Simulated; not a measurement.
# Nb3Mn3Ge3, a composed functional: a self-consistent calculation at fixed positions

Program: an electronic-structure code (development build), plane waves with its own PAW datasets. The cell is strained, with displaced atoms. It was generated, and needn't be a real material.

## Input

Lengths are in Å, energies in eV and positions fractional. Keys for the starting density, mixing and convergence are left out.

```yaml
crystal:
  lattice:
    - [6.687851, -0.131778, -0.009846]
    - [-3.458049, 5.699611, 0.068655]
    - [-0.005466, 0.040858, 3.665077]
  atoms:
    - { symbol: Nb, position: [0.541561, 0.972833, 0.549131] }
    - { symbol: Nb, position: [0.411917, 0.434282, 0.479] }
    - { symbol: Nb, position: [0.992884, 0.584081, 0.457628] }
    - { symbol: Mn, position: [0.229275, 0.002523, 0.97858] }
    - { symbol: Mn, position: [0.73113, 0.748762, 0.001251] }
    - { symbol: Mn, position: [0.000338, 0.327314, 0.000831] }
    - { symbol: Ge, position: [0.311073, 0.689803, 0.98911] }
    - { symbol: Ge, position: [0.657458, 0.330768, 0.980836] }
    - { symbol: Ge, position: [0.994661, 0.980899, 0.530528] }
kpoints:
  mp_grid: { grid: [3, 3, 5], shift: [0.5, 0.0, 0.0] }
magnetization:
  spin_polarized: false
scf:
  occupations: { method: fermi_dirac }
  lower_state_search: "off"
hamiltonian:
  pseudopotentials: { kind: paw }
  xc: { exchange: pbe, correlation: lyp }
basis:
  ecutwfc: 420
```

## Result

- Free energy: -38232.6861 eV per cell, -4248.0762 eV per atom (its zero depends on the PAW datasets)
- Energy extrapolated to zero smearing: -38232.5182 eV per cell
- Valence electrons: 126
- k-points at the start of the run: 23
- Spin: not polarised

Electrons near each atom are the smooth valence density's integral over a sphere (radii in Å: Nb 1.40, Mn 1.40, Ge 1.40). The spheres may overlap, only waves up to 11 Å⁻¹ are summed, and the values aren't ionic charges.

| Atom | Electrons |
|---|---|
| Nb 1 | 11.46 |
| Nb 2 | 11.22 |
| Nb 3 | 11.59 |
| Mn 4 | 14.94 |
| Mn 5 | 14.76 |
| Mn 6 | 14.98 |
| Ge 7 | 14.00 |
| Ge 8 | 13.56 |
| Ge 9 | 13.48 |

Long-wave Fourier components of the smooth valence density, as its integral over the cell times exp(-iG·r), in electrons:

| h k l | d, Å | Re | Im |
|---|---|---|---|
| 1 -1 0 | 5.851 | -1.47 | -3.26 |
| 1 0 0 | 5.649 | 5.85 | -3.12 |
| 0 1 0 | 5.629 | 0.31 | 6.43 |
| 0 0 1 | 3.664 | 21.8 | 4.79 |
| 2 -1 0 | 3.342 | 5.24 | 8.36 |
| 1 -2 0 | 3.329 | 16.3 | -15.8 |
| 1 1 0 | 3.218 | 5.76 | -9.65 |
| 1 -1 -1 | 3.125 | -9.79 | -0.68 |
| 0 1 1 | 3.103 | -6.56 | 5.88 |
| 1 0 1 | 3.087 | -2.28 | -1.64 |
| 1 -1 1 | 3.087 | -8.85 | -1.33 |
| 1 0 -1 | 3.061 | -2.56 | 2.48 |
| 0 1 -1 | 3.040 | -7.38 | -8.31 |
| 2 -2 0 | 2.925 | 12.2 | -9.86 |

This state isn't known to be the ground state.
